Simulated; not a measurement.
# Eu4Pd2Si6, PBE: a self-consistent calculation at fixed positions

Program: an electronic-structure code (development build), plane waves with its own PAW datasets. The cell is strained, with displaced atoms. It was generated, and needn't be a real material.

## Input

Lengths are in Å, energies in eV and positions fractional. Keys for the starting density, mixing and convergence are left out.

```yaml
crystal:
  lattice:
    - [4.340933, 7.382184, -0.029747]
    - [-4.267343, 7.339697, -0.016217]
    - [-0.007089, -0.013905, 4.373036]
  atoms:
    - { symbol: Eu, position: [0.496616, 0.496381, 0.998917] }
    - { symbol: Eu, position: [0.508257, 0.994014, 0.998469] }
    - { symbol: Eu, position: [0.999611, 0.50003, 0.00237] }
    - { symbol: Pd, position: [0.331545, 0.334454, 0.500943] }
    - { symbol: Pd, position: [0.671869, 0.660983, 0.483212] }
    - { symbol: Si, position: [0.160996, 0.157883, 0.495104] }
    - { symbol: Si, position: [0.838772, 0.329377, 0.51159] }
    - { symbol: Si, position: [0.671989, 0.169931, 0.512717] }
    - { symbol: Si, position: [0.837031, 0.845073, 0.501262] }
    - { symbol: Si, position: [0.160347, 0.679375, 0.507003] }
    - { symbol: Si, position: [0.320536, 0.843119, 0.500669] }
    - { symbol: Eu, position: [0.005851, 0.991961, 0.99509] }
kpoints:
  mp_grid: { grid: [3, 3, 4], shift: [0.0, 0.5, 0.5] }
magnetization:
  spin_polarized: false
scf:
  occupations: { method: fermi_dirac }
  lower_state_search: "off"
hamiltonian:
  pseudopotentials: { kind: paw }
  xc: pbe
basis:
  ecutwfc: 420
```

## Result

- Free energy: -52809.0018 eV per cell, -4400.7501 eV per atom (its zero depends on the PAW datasets)
- Energy extrapolated to zero smearing: -52807.2369 eV per cell
- Valence electrons: 128
- k-points at the start of the run: 18
- Spin: not polarised

Electrons near each atom are the smooth valence density's integral over a sphere (radii in Å: Eu 1.40, Pd 1.40, Si 1.40). The spheres may overlap, only waves up to 11 Å⁻¹ are summed, and the values aren't ionic charges.

| Atom | Electrons |
|---|---|
| Eu 1 | 14.65 |
| Eu 2 | 14.65 |
| Eu 3 | 14.65 |
| Pd 4 | 17.31 |
| Pd 5 | 17.31 |
| Si 6 | 3.39 |
| Si 7 | 3.39 |
| Si 8 | 3.36 |
| Si 9 | 3.36 |
| Si 10 | 3.38 |
| Si 11 | 3.39 |
| Eu 12 | 14.71 |

Long-wave Fourier components of the smooth valence density, as its integral over the cell times exp(-iG·r), in electrons:

| h k l | d, Å | Re | Im |
|---|---|---|---|
| 1 0 0 | 7.463 | -12.0 | 0.08 |
| 0 1 0 | 7.399 | -13.2 | 0.66 |
| 1 1 0 | 7.361 | -12.6 | 0.86 |
| 0 0 1 | 4.373 | 7.70 | -0.64 |
| 1 -1 0 | 4.304 | 24.5 | -1.12 |
| 2 1 0 | 4.281 | 24.5 | -2.33 |
| 1 2 0 | 4.245 | 24.5 | 0.26 |
| 1 0 -1 | 3.783 | 9.79 | -0.73 |
| 1 1 -1 | 3.770 | 12.8 | -0.51 |
| 0 1 -1 | 3.765 | 10.5 | -0.18 |
| 0 1 1 | 3.764 | 13.2 | 2.29 |
| 1 0 1 | 3.763 | 12.0 | 0.57 |
| 1 1 1 | 3.749 | 9.87 | 2.24 |
| 2 0 0 | 3.732 | 25.6 | -1.30 |

This state isn't known to be the ground state.
